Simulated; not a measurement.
# PdHg, a composed functional: a self-consistent calculation at fixed positions

Program: an electronic-structure code (development build), plane waves with its own PAW datasets. The cell is a known structure type with other elements put in, at an estimated volume. It was generated, and needn't be a real material.

## Input

Lengths are in Å, energies in eV and positions fractional. Keys for the starting density, mixing and convergence are left out.

```yaml
crystal:
  lattice:
    - [0.0, 2.75844019, 2.75844019]
    - [2.75844019, 0.0, 2.75844019]
    - [2.75844019, 2.75844019, 0.0]
  atoms:
    - { symbol: Pd, position: [0.25, 0.25, 0.25] }
    - { symbol: Hg, position: [0.0, 0.0, 0.0] }
kpoints:
  mp_grid: { grid: [6, 6, 6], shift: [0.0, 0.0, 0.0] }
magnetization:
  spin_polarized: false
scf:
  occupations: { method: fermi_dirac, width: 0.0781 }
  lower_state_search: "off"
hamiltonian:
  pseudopotentials: { kind: paw }
  xc: { exchange: rpbe, correlation: lyp }
basis:
  ecutwfc: 420
```

## Result

- Free energy: -20788.5121 eV per cell, -10394.2560 eV per atom (its zero depends on the PAW datasets)
- Energy extrapolated to zero smearing: -20788.5035 eV per cell
- Valence electrons: 38
- k-points at the start of the run: 16
- Spin: not polarised

Electrons near each atom are the smooth valence density's integral over a sphere (radii in Å: Pd 1.40, Hg 1.40). The spheres may overlap, only waves up to 11 Å⁻¹ are summed, and the values aren't ionic charges.

| Atom | Electrons |
|---|---|
| Pd 1 | 17.77 |
| Hg 2 | 19.11 |

Long-wave Fourier components of the smooth valence density, as its integral over the cell times exp(-iG·r), in electrons:

| h k l | d, Å | Re | Im |
|---|---|---|---|
| 0 0 1 | 3.185 | 13.1 | -12.2 |
| 0 1 0 | 3.185 | 13.1 | -12.2 |
| 1 0 0 | 3.185 | 13.1 | -12.2 |
| 1 1 1 | 3.185 | 13.1 | 12.2 |
| 0 1 1 | 2.758 | 0.70 | 0.00 |
| 1 0 1 | 2.758 | 0.70 | 0.00 |
| 1 1 0 | 2.758 | 0.70 | 0.00 |
| 1 2 1 | 1.950 | 14.7 | 0.00 |
| 2 1 1 | 1.950 | 14.7 | 0.00 |
| 0 1 -1 | 1.950 | 14.7 | 0.00 |
| 1 0 -1 | 1.950 | 14.7 | 0.00 |
| 1 1 2 | 1.950 | 14.7 | 0.00 |
| 1 -1 0 | 1.950 | 14.7 | 0.00 |
| 1 1 -1 | 1.663 | 5.49 | -5.37 |

This state isn't known to be the ground state.
